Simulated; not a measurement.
# S2Tl3IO6, a composed functional: a self-consistent calculation at fixed positions

Program: an electronic-structure code (development build), plane waves with its own PAW datasets. The cell is a known structure type with other elements put in, at an estimated volume. It was generated, and needn't be a real material.

## Input

Lengths are in Å, energies in eV and positions fractional. Keys for the starting density, mixing and convergence are left out.

```yaml
crystal:
  lattice:
    - [2.985624, 5.171249, 0.0]
    - [-2.985624, 5.171249, 0.0]
    - [0.0, 0.0, 7.529011]
  atoms:
    - { symbol: S, position: [0.3333, 0.3334, 0.1975] }
    - { symbol: S, position: [0.6667, 0.6666, 0.8025] }
    - { symbol: Tl, position: [0.3333, 0.3334, 0.6131] }
    - { symbol: Tl, position: [0.6667, 0.6666, 0.3869] }
    - { symbol: I, position: [0.0, 0.0, 0.5] }
    - { symbol: O, position: [0.1956, 0.1956, 0.2863] }
    - { symbol: O, position: [0.6088, 0.1956, 0.2863] }
    - { symbol: O, position: [0.1956, 0.6088, 0.2863] }
    - { symbol: O, position: [0.3912, 0.8044, 0.7137] }
    - { symbol: O, position: [0.8044, 0.8044, 0.7137] }
    - { symbol: O, position: [0.8044, 0.3912, 0.7137] }
    - { symbol: Tl, position: [0.0, 0.0, 0.0] }
kpoints:
  mp_grid: { grid: [4, 4, 3], shift: [0.0, 0.0, 0.0] }
magnetization:
  spin_polarized: false
scf:
  occupations: { method: fermi_dirac }
  lower_state_search: "off"
hamiltonian:
  pseudopotentials: { kind: paw }
  xc: { exchange: { b88: 0.17, rpw86: 0.83 }, correlation: lda }
basis:
  ecutwfc: 420
```

## Result

- Free energy: -47805.5819 eV per cell, -3983.7985 eV per atom (its zero depends on the PAW datasets)
- Energy extrapolated to zero smearing: -47805.4609 eV per cell
- Valence electrons: 104
- k-points at the start of the run: 17
- Spin: not polarised

Electrons near each atom are the smooth valence density's integral over a sphere (radii in Å: S 1.32, Tl 1.40, I 1.40, O 0.95). The spheres may overlap, only waves up to 11 Å⁻¹ are summed, and the values aren't ionic charges.

| Atom | Electrons |
|---|---|
| S 1 | 7.61 |
| S 2 | 7.61 |
| Tl 3 | 11.17 |
| Tl 4 | 11.17 |
| I 5 | 14.96 |
| O 6 | 5.82 |
| O 7 | 5.82 |
| O 8 | 5.82 |
| O 9 | 5.82 |
| O 10 | 5.82 |
| O 11 | 5.82 |
| Tl 12 | 11.11 |

Long-wave Fourier components of the smooth valence density, as its integral over the cell times exp(-iG·r), in electrons:

| h k l | d, Å | Re | Im |
|---|---|---|---|
| 0 0 1 | 7.529 | -25.8 | 0.00 |
| 0 1 0 | 5.171 | 8.45 | 0.00 |
| 1 0 0 | 5.171 | 8.47 | 0.00 |
| 1 1 0 | 5.171 | 8.47 | 0.00 |
| 0 1 1 | 4.263 | -6.01 | 0.00 |
| 0 1 -1 | 4.263 | 10.8 | 0.00 |
| 1 0 1 | 4.263 | -6.02 | 0.00 |
| 1 0 -1 | 4.263 | 10.8 | 0.00 |
| 1 1 1 | 4.263 | 10.8 | 0.00 |
| 1 1 -1 | 4.263 | -6.02 | 0.00 |
| 0 0 2 | 3.764 | -9.43 | 0.00 |
| 0 1 2 | 3.043 | 9.03 | 0.00 |
| 0 1 -2 | 3.043 | 28.7 | 0.00 |
| 1 0 2 | 3.043 | 9.03 | 0.00 |

This state isn't known to be the ground state.
